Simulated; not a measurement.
# O8Ag4Al4, a composed functional: a self-consistent calculation at fixed positions

Program: an electronic-structure code (development build), plane waves with its own PAW datasets. The cell is strained, with displaced atoms. It was generated, and needn't be a real material.

## Input

Lengths are in Å, energies in eV and positions fractional. Keys for the starting density, mixing and convergence are left out.

```yaml
crystal:
  lattice:
    - [5.665353, 0.052168, 0.065634]
    - [0.067054, 7.039955, -0.049185]
    - [0.064963, -0.037875, 5.426976]
  atoms:
    - { symbol: O, position: [0.14396, 0.68442, 0.44008] }
    - { symbol: O, position: [0.888718, 0.321522, 0.931011] }
    - { symbol: O, position: [0.376038, 0.170613, 0.938261] }
    - { symbol: O, position: [0.627975, 0.825826, 0.426755] }
    - { symbol: O, position: [0.035899, 0.066925, 0.327593] }
    - { symbol: O, position: [0.987708, 0.924941, 0.820013] }
    - { symbol: O, position: [0.474318, 0.570945, 0.815683] }
    - { symbol: O, position: [0.536929, 0.43746, 0.326548] }
    - { symbol: Ag, position: [0.04544, 0.632904, 0.989172] }
    - { symbol: Ag, position: [0.948023, 0.369421, 0.499442] }
    - { symbol: Ag, position: [0.456506, 0.129289, 0.504204] }
    - { symbol: Ag, position: [0.562276, 0.885659, 0.002771] }
    - { symbol: Al, position: [0.062724, 0.125539, 0.010055] }
    - { symbol: Al, position: [0.932667, 0.879587, 0.503036] }
    - { symbol: Al, position: [0.426652, 0.637344, 0.499407] }
    - { symbol: Al, position: [0.56209, 0.381612, 0.002422] }
kpoints:
  mp_grid: { grid: [3, 3, 4], shift: [0.0, 0.5, 0.5] }
magnetization:
  spin_polarized: false
scf:
  occupations: { method: fermi_dirac }
  lower_state_search: "off"
hamiltonian:
  pseudopotentials: { kind: paw }
  xc: { exchange: r2scan, correlation: pbe }
basis:
  ecutwfc: 500
```

## Result

- Free energy: -37136.8750 eV per cell, -2321.0547 eV per atom (its zero depends on the PAW datasets)
- Energy extrapolated to zero smearing: -37136.8749 eV per cell
- Valence electrons: 136
- k-points at the start of the run: 18
- Spin: not polarised

Electrons near each atom are the smooth valence density's integral over a sphere (radii in Å: O 0.95, Ag 1.40, Al 1.40). The spheres may overlap, only waves up to 11 Å⁻¹ are summed, and the values aren't ionic charges.

| Atom | Electrons |
|---|---|
| O 1 | 5.86 |
| O 2 | 5.79 |
| O 3 | 5.78 |
| O 4 | 5.80 |
| O 5 | 5.85 |
| O 6 | 5.83 |
| O 7 | 5.82 |
| O 8 | 5.82 |
| Ag 9 | 17.88 |
| Ag 10 | 17.87 |
| Ag 11 | 17.88 |
| Ag 12 | 17.90 |
| Al 13 | 4.04 |
| Al 14 | 4.01 |
| Al 15 | 4.39 |
| Al 16 | 3.61 |

Long-wave Fourier components of the smooth valence density, as the integral over the cell of the density times exp(-iG·r), in electrons:

| h k l | d, Å | Re | Im |
|---|---|---|---|
| 0 1 0 | 7.038 | 2.06 | -0.17 |
| 1 0 0 | 5.663 | 0.28 | 1.28 |
| 0 0 1 | 5.425 | -0.62 | 1.32 |
| 1 1 0 | 4.454 | -24.9 | 1.21 |
| 1 -1 0 | 4.372 | -25.6 | -0.75 |
| 0 1 -1 | 4.327 | 2.02 | 27.9 |
| 0 1 1 | 4.268 | 0.46 | 25.9 |
| 1 0 1 | 3.965 | 2.31 | 2.18 |
| 1 0 -1 | 3.872 | 0.19 | -0.72 |
| 0 2 0 | 3.519 | -0.36 | -0.04 |
| 1 1 1 | 3.459 | -4.99 | 8.31 |
| 1 -1 1 | 3.450 | 1.49 | 4.58 |
| 1 1 -1 | 3.426 | -1.43 | 8.67 |
| 1 -1 -1 | 3.360 | -0.49 | 6.82 |

This state isn't known to be the ground state.
